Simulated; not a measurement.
# Pr2Ge2, PBE: a self-consistent calculation at fixed positions

Program: an electronic-structure code (development build), plane waves with its own PAW datasets. The cell is a known structure type with other elements put in, at an estimated volume. It was generated, and needn't be a real material.

## Input

Lengths are in Å, energies in eV and positions fractional. Keys for the starting density, mixing and convergence are left out.

```yaml
crystal:
  lattice:
    - [2.95516237, 2.95516237, 5.91032475]
    - [-2.95516237, 2.95516237, 0.0]
    - [2.95516237, 2.95516237, 0.0]
  atoms:
    - { symbol: Pr, position: [0.0, 0.5, 0.5], spin: 2.0 }
    - { symbol: Pr, position: [0.5, 0.0, 0.5], spin: -2.0 }
    - { symbol: Ge, position: [0.0, 0.0, 0.0], spin: 0.0 }
    - { symbol: Ge, position: [0.5, 0.5, 0.0], spin: 0.0 }
kpoints:
  mp_grid: { grid: [3, 4, 5], shift: [0.0, 0.5, 0.0] }
magnetization:
  spin_polarized: true
scf:
  occupations: { method: cold, width: 0.034 }
hamiltonian:
  pseudopotentials: { kind: paw }
  xc: pbe
basis:
  ecutwfc: 420
```

## Result

- Free energy: -22461.1871 eV per cell, -5615.2968 eV per atom (its zero depends on the PAW datasets)
- Energy extrapolated to zero smearing: -22461.1866 eV per cell
- Valence electrons: 54
- k-points at the start of the run: 16
- Spin: collinear
- Total spin moment of the cell: about 0.0 μB

Electrons near each atom are the smooth valence density's integral over a sphere (radii in Å: Pr 1.40, Ge 1.40). The spheres may overlap, only waves up to 11 Å⁻¹ are summed, and the values aren't ionic charges. The spin moments are the program's own, from other spheres that don't overlap.

| Atom | Electrons | Spin moment, μB |
|---|---|---|
| Pr 1 | 10.39 | 1.85 |
| Pr 2 | 10.39 | -1.85 |
| Ge 3 | 13.13 | 0.00 |
| Ge 4 | 13.13 | 0.00 |

Long-wave Fourier components of the smooth valence density, as the integral over the cell of the density times exp(-iG·r), in electrons:

| h k l | d, Å | Re | Im |
|---|---|---|---|
| 0 0 1 | 3.412 | 7.69 | 0.00 |
| 1 1 0 | 3.412 | 7.67 | 0.00 |
| 1 -1 0 | 3.412 | 7.67 | 0.00 |
| 2 0 1 | 3.412 | 7.69 | 0.00 |
| 2 0 0 | 2.955 | 30.0 | 0.00 |
| 1 1 1 | 2.955 | 30.0 | 0.00 |
| 1 -1 1 | 2.955 | 30.0 | 0.00 |
| 1 1 -1 | 2.090 | 20.5 | 0.00 |
| 1 -1 -1 | 2.090 | 20.5 | 0.00 |
| 3 1 1 | 2.090 | 20.5 | 0.00 |
| 3 -1 1 | 2.090 | 20.5 | 0.00 |
| 0 2 0 | 2.090 | 20.5 | 0.00 |
| 2 0 2 | 2.090 | 20.6 | 0.00 |
| 2 0 -1 | 1.782 | 9.93 | 0.00 |

This state isn't known to be the ground state. An open f shell has many self-consistent states, and a run often ends in a higher one.
